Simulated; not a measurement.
# Ba6Bi6Na6, r2SCAN: a self-consistent calculation at fixed positions

Program: an electronic-structure code (development build), plane waves with its own PAW datasets. The cell is a slab in vacuum. It was generated, and needn't be a real material.

## Input

Lengths are in Å, energies in eV and positions fractional. Keys for the starting density, mixing and convergence are left out.

```yaml
crystal:
  lattice:
    - [5.085935, 0.0, 0.0]
    - [-0.15235, -8.714901, 0.0]
    - [0.0, 0.0, 27.614883]
  atoms:
    - { symbol: Ba, position: [0.95195, 0.630092, 0.038553] }
    - { symbol: Ba, position: [0.957534, 0.11289, 0.305468] }
    - { symbol: Ba, position: [0.99853, 0.150203, 0.075786] }
    - { symbol: Ba, position: [0.866365, 0.623398, 0.350553] }
    - { symbol: Ba, position: [0.96295, 0.746608, 0.19745] }
    - { symbol: Ba, position: [0.884348, 0.218282, 0.459726] }
    - { symbol: Bi, position: [0.969524, 0.345107, 0.19408] }
    - { symbol: Bi, position: [0.931742, 0.828666, 0.466566] }
    - { symbol: Na, position: [0.438745, 0.465917, 0.267064] }
    - { symbol: Na, position: [0.405732, 0.946877, 0.526797] }
    - { symbol: Na, position: [0.477998, 0.084197, 0.19276] }
    - { symbol: Na, position: [0.428261, 0.579027, 0.462383] }
    - { symbol: Na, position: [0.474781, 0.460399, 0.126081] }
    - { symbol: Na, position: [0.463607, 0.95085, 0.396251] }
    - { symbol: Bi, position: [0.43768, 0.861837, 0.106483] }
    - { symbol: Bi, position: [0.448204, 0.30965, 0.380326] }
    - { symbol: Bi, position: [0.52672, 0.357085, 0.007123] }
    - { symbol: Bi, position: [0.46734, 0.828547, 0.285317] }
kpoints:
  mp_grid: { grid: [4, 2, 1], shift: [0.0, 0.5, 0.0] }
magnetization:
  spin_polarized: false
scf:
  occupations: { method: methfessel_paxton, width: 0.0994 }
  lower_state_search: "off"
hamiltonian:
  pseudopotentials: { kind: paw }
  xc: r2scan
basis:
  ecutwfc: 500
```

## Result

- Free energy: -119197.4031 eV per cell, -6622.0780 eV per atom (its zero depends on the PAW datasets)
- Energy extrapolated to zero smearing: -119197.4026 eV per cell
- Valence electrons: 204
- k-points at the start of the run: 4
- Spin: not polarised

Electrons near each atom are the smooth valence density's integral over a sphere (radii in Å: Ba 1.40, Bi 1.40, Na 1.40). The spheres may overlap, only waves up to 11 Å⁻¹ are summed, and the values aren't ionic charges.

| Atom | Electrons |
|---|---|
| Ba 1 | 7.33 |
| Ba 2 | 7.34 |
| Ba 3 | 7.33 |
| Ba 4 | 7.36 |
| Ba 5 | 7.35 |
| Ba 6 | 7.37 |
| Bi 7 | 12.95 |
| Bi 8 | 12.95 |
| Na 9 | 8.26 |
| Na 10 | 8.20 |
| Na 11 | 8.26 |
| Na 12 | 8.21 |
| Na 13 | 8.25 |
| Na 14 | 8.29 |
| Bi 15 | 12.95 |
| Bi 16 | 13.02 |
| Bi 17 | 12.89 |
| Bi 18 | 13.04 |

Long-wave Fourier components of the smooth valence density, as the integral over the cell of the density times exp(-iG·r), in electrons:

| h k l | d, Å | Re | Im |
|---|---|---|---|
| 0 0 1 | 27.615 | -10.3 | -117 |
| 0 0 2 | 13.807 | 15.4 | 0.52 |
| 0 0 3 | 9.205 | -10.0 | -32.9 |
| 0 1 0 | 8.715 | 1.04 | 0.81 |
| 0 1 1 | 8.311 | -19.7 | -13.5 |
| 0 1 -1 | 8.311 | -19.0 | -15.3 |
| 0 1 2 | 7.370 | 2.19 | 0.84 |
| 0 1 -2 | 7.370 | 0.43 | 2.79 |
| 0 0 4 | 6.904 | 14.7 | 5.24 |
| 0 1 3 | 6.329 | -15.4 | -12.2 |
| 0 1 -3 | 6.329 | -15.0 | -11.3 |
| 0 0 5 | 5.523 | -1.74 | -16.0 |
| 0 1 4 | 5.412 | 6.23 | -1.54 |
| 0 1 -4 | 5.412 | -16.8 | 13.7 |

This state isn't known to be the ground state.
